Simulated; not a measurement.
# PdLi2O2, r2SCAN0: a self-consistent calculation at fixed positions

Program: an electronic-structure code (development build), plane waves with its own PAW datasets. The cell matches entry 1528454 of the Crystallography Open Database, at 1.029 times its volume per atom.

## Input

Lengths are in Å, energies in eV and positions fractional. Keys for the starting density, mixing and convergence are left out.

```yaml
crystal:
  lattice:
    - [0.0, 3.003158, 0.0]
    - [3.775399, 0.0, 0.0]
    - [1.8877, 1.501579, -4.721268]
  atoms:
    - { symbol: Pd, position: [0.0, 0.0, 0.0], spin: 1.0 }
    - { symbol: Li, position: [0.265, 0.265, 0.47] }
    - { symbol: Li, position: [0.735, 0.735, 0.53] }
    - { symbol: O, position: [0.643, 0.143, 0.714] }
    - { symbol: O, position: [0.357, 0.857, 0.286] }
kpoints:
  mp_grid: { grid: [4, 3, 2], shift: [0, 0, 0] }
magnetization:
  spin_polarized: true
scf:
  occupations: { method: gaussian, width: 0.048 }
hamiltonian:
  pseudopotentials: { kind: paw }
  xc: r2scan0
basis:
  ecutwfc: 500
```

## Result

The hybrid ran on the mesh above. Its free energy and density were then corrected to a 6×5×4 mesh, by adding the change that an r2SCAN run showed between the two meshes.

- Free energy: -8533.3202 eV per cell, -1706.6640 eV per atom (its zero depends on the PAW datasets)
- Valence electrons: 36
- k-points at the start of the run: 14
- Spin: collinear, with every site's spin moment under 0.01 μB

Electrons near each atom are the smooth valence density's integral over a sphere (radii in Å: Pd 1.40, Li 1.40, O 0.95). The spheres may overlap, only waves up to 11 Å⁻¹ are summed, and the values aren't ionic charges.

| Atom | Electrons |
|---|---|
| Pd 1 | 17.63 |
| Li 2 | 3.80 |
| Li 3 | 3.80 |
| O 4 | 5.77 |
| O 5 | 5.77 |

Long-wave Fourier components of the smooth valence density, as its integral over the cell times exp(-iG·r), in electrons:

| h k l | d, Å | Re | Im |
|---|---|---|---|
| 0 0 1 | 4.721 | 7.79 | 0.00 |
| 0 1 0 | 3.506 | 18.5 | 0.00 |
| 0 1 1 | 3.506 | 18.5 | 0.00 |
| 1 0 0 | 2.862 | 5.42 | 0.00 |
| 1 0 1 | 2.862 | 5.42 | 0.00 |
| 0 1 2 | 2.418 | 3.42 | 0.00 |
| 0 1 -1 | 2.418 | 3.42 | 0.00 |
| 0 0 2 | 2.361 | 5.81 | 0.00 |
| 1 1 1 | 2.350 | 5.10 | 0.00 |
| 1 -1 0 | 2.350 | 5.10 | 0.00 |
| 1 0 -1 | 2.173 | 15.6 | 0.00 |
| 1 0 2 | 2.173 | 15.6 | 0.00 |
| 1 1 0 | 2.104 | 6.48 | 0.00 |
| 1 -1 -1 | 2.104 | 6.48 | 0.00 |

This state isn't known to be the ground state.
